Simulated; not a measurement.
# HSiCuCa, HSE06: a self-consistent calculation at fixed positions

Program: an electronic-structure code (development build), plane waves with its own PAW datasets. The cell is a known structure type with other elements put in, at an estimated volume. It was generated, and needn't be a real material.

## Input

Lengths are in Å, energies in eV and positions fractional. Keys for the starting density, mixing and convergence are left out.

```yaml
crystal:
  lattice:
    - [3.993748, 0.0, 0.0]
    - [-1.996874, 3.45869, 0.0]
    - [0.0, 0.0, 4.649464]
  atoms:
    - { symbol: H, position: [0.6667, 0.3333, 0.925], spin: 0.0 }
    - { symbol: Si, position: [0.3333, 0.6667, 0.4337], spin: 0.0 }
    - { symbol: Cu, position: [0.6667, 0.3333, 0.5568], spin: 1.0 }
    - { symbol: Ca, position: [0.0, 0.0, 0.0], spin: 0.0 }
kpoints:
  mp_grid: { grid: [3, 3, 2], shift: [0, 0, 0] }
magnetization:
  spin_polarized: true
scf:
  occupations: { method: gaussian, width: 0.1602 }
hamiltonian:
  pseudopotentials: { kind: paw }
  xc: hse06
basis:
  ecutwfc: 420
```

## Result

The hybrid ran on the mesh above. Its free energy and density were then corrected to a 5×5×4 mesh, by adding the change that a PBE run showed between the two meshes.

- Free energy: -9094.5862 eV per cell, -2273.6465 eV per atom (its zero depends on the PAW datasets)
- Valence electrons: 34
- k-points at the start of the run: 8
- Spin: collinear
- Total spin moment of the cell: about 0.6 μB

Electrons near each atom are the smooth valence density's integral over a sphere (radii in Å: H 0.66, Si 1.40, Cu 1.40, Ca 1.40). The spheres may overlap, only waves up to 11 Å⁻¹ are summed, and the values aren't ionic charges. The spin moments are the program's own, from other spheres that don't overlap.

| Atom | Electrons | Spin moment, μB |
|---|---|---|
| H 1 | 0.65 | 0.02 |
| Si 2 | 3.23 | 0.21 |
| Cu 3 | 18.80 | 0.10 |
| Ca 4 | 8.44 | 0.03 |

Long-wave Fourier components of the smooth valence density, as its integral over the cell times exp(-iG·r), in electrons:

| h k l | d, Å | Re | Im |
|---|---|---|---|
| 0 0 1 | 4.649 | -9.72 | 5.30 |
| 0 1 0 | 3.459 | -2.65 | -12.8 |
| 1 0 0 | 3.459 | -2.65 | 12.8 |
| 1 -1 0 | 3.459 | -2.66 | -12.8 |
| 0 1 1 | 2.775 | 16.6 | 7.82 |
| 0 1 -1 | 2.775 | 7.04 | 12.7 |
| 1 0 1 | 2.775 | 7.04 | -12.7 |
| 1 0 -1 | 2.775 | 16.6 | -7.82 |
| 1 -1 1 | 2.775 | 16.6 | 7.82 |
| 1 -1 -1 | 2.775 | 7.04 | 12.7 |
| 0 0 2 | 2.325 | 14.5 | -7.58 |
| 1 1 0 | 1.997 | 15.4 | 0.00 |
| 2 -1 0 | 1.997 | 15.4 | -0.01 |
| 1 -2 0 | 1.997 | 15.4 | -0.01 |

This state isn't known to be the ground state.
